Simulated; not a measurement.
# TbRh2Si2Ni2Bi4, a composed functional: a self-consistent calculation at fixed positions

Program: an electronic-structure code (development build), plane waves with its own PAW datasets. The cell is a stack of two films. It was generated, and needn't be a real material.

## Input

Lengths are in Å, energies in eV and positions fractional. Keys for the starting density, mixing and convergence are left out.

```yaml
crystal:
  lattice:
    - [5.642728, -0.004903, 0.003551]
    - [0.707316, 3.921375, 0.004968]
    - [0.006783, 0.012431, 10.764219]
  atoms:
    - { symbol: Tb, position: [0.896872, 0.031198, 0.298125] }
    - { symbol: Rh, position: [0.186905, 0.876961, 0.039279] }
    - { symbol: Rh, position: [0.337833, 0.317881, 0.214196] }
    - { symbol: Si, position: [0.957307, 0.501062, 0.086825] }
    - { symbol: Si, position: [0.550841, 0.710559, 0.163871] }
    - { symbol: Ni, position: [0.242109, 0.674683, 0.627208] }
    - { symbol: Ni, position: [0.950418, 0.161436, 0.683542] }
    - { symbol: Bi, position: [0.974573, 0.659633, 0.849048] }
    - { symbol: Bi, position: [0.223397, 0.169497, 0.457236] }
    - { symbol: Bi, position: [0.754969, 0.666499, 0.54755] }
    - { symbol: Bi, position: [0.455368, 0.186625, 0.759857] }
kpoints:
  mp_grid: { grid: [3, 5, 2], shift: [0.0, 0.0, 0.0] }
magnetization:
  spin_polarized: false
scf:
  occupations: { method: fermi_dirac, width: 0.0104 }
  lower_state_search: "off"
hamiltonian:
  pseudopotentials: { kind: paw }
  xc: { exchange: pbe, correlation: none }
basis:
  ecutwfc: 420
```

## Result

- Free energy: -84386.5606 eV per cell, -7671.5055 eV per atom (its zero depends on the PAW datasets)
- Energy extrapolated to zero smearing: -84386.5570 eV per cell
- Valence electrons: 157
- k-points at the start of the run: 16
- Spin: not polarised

Electrons near each atom are the smooth valence density's integral over a sphere (radii in Å: Tb 1.40, Rh 1.40, Si 1.40, Ni 1.38, Bi 1.40). The spheres may overlap, only waves up to 11 Å⁻¹ are summed, and the values aren't ionic charges.

| Atom | Electrons |
|---|---|
| Tb 1 | 17.00 |
| Rh 2 | 16.46 |
| Rh 3 | 16.42 |
| Si 4 | 3.74 |
| Si 5 | 3.67 |
| Ni 6 | 17.74 |
| Ni 7 | 17.74 |
| Bi 8 | 13.00 |
| Bi 9 | 13.05 |
| Bi 10 | 12.94 |
| Bi 11 | 12.85 |

Long-wave Fourier components of the smooth valence density, as its integral over the cell times exp(-iG·r), in electrons:

| h k l | d, Å | Re | Im |
|---|---|---|---|
| 0 0 1 | 10.764 | -18.3 | 12.4 |
| 1 0 0 | 5.554 | 29.9 | -27.5 |
| 0 0 2 | 5.382 | -20.3 | -25.4 |
| 1 0 1 | 4.937 | -5.02 | 0.32 |
| 1 0 -1 | 4.934 | 0.66 | -14.5 |
| 0 1 0 | 3.922 | 14.5 | -3.84 |
| 1 0 2 | 3.867 | -14.9 | -4.02 |
| 1 0 -2 | 3.864 | 17.6 | -12.2 |
| 0 1 1 | 3.688 | -9.58 | -1.46 |
| 0 1 -1 | 3.682 | 11.1 | 16.9 |
| 0 0 3 | 3.588 | 11.8 | 7.08 |
| 1 1 0 | 3.509 | 11.2 | 10.8 |
| 1 1 1 | 3.339 | 4.75 | 9.40 |
| 1 1 -1 | 3.334 | -1.56 | 5.49 |

This state isn't known to be the ground state.
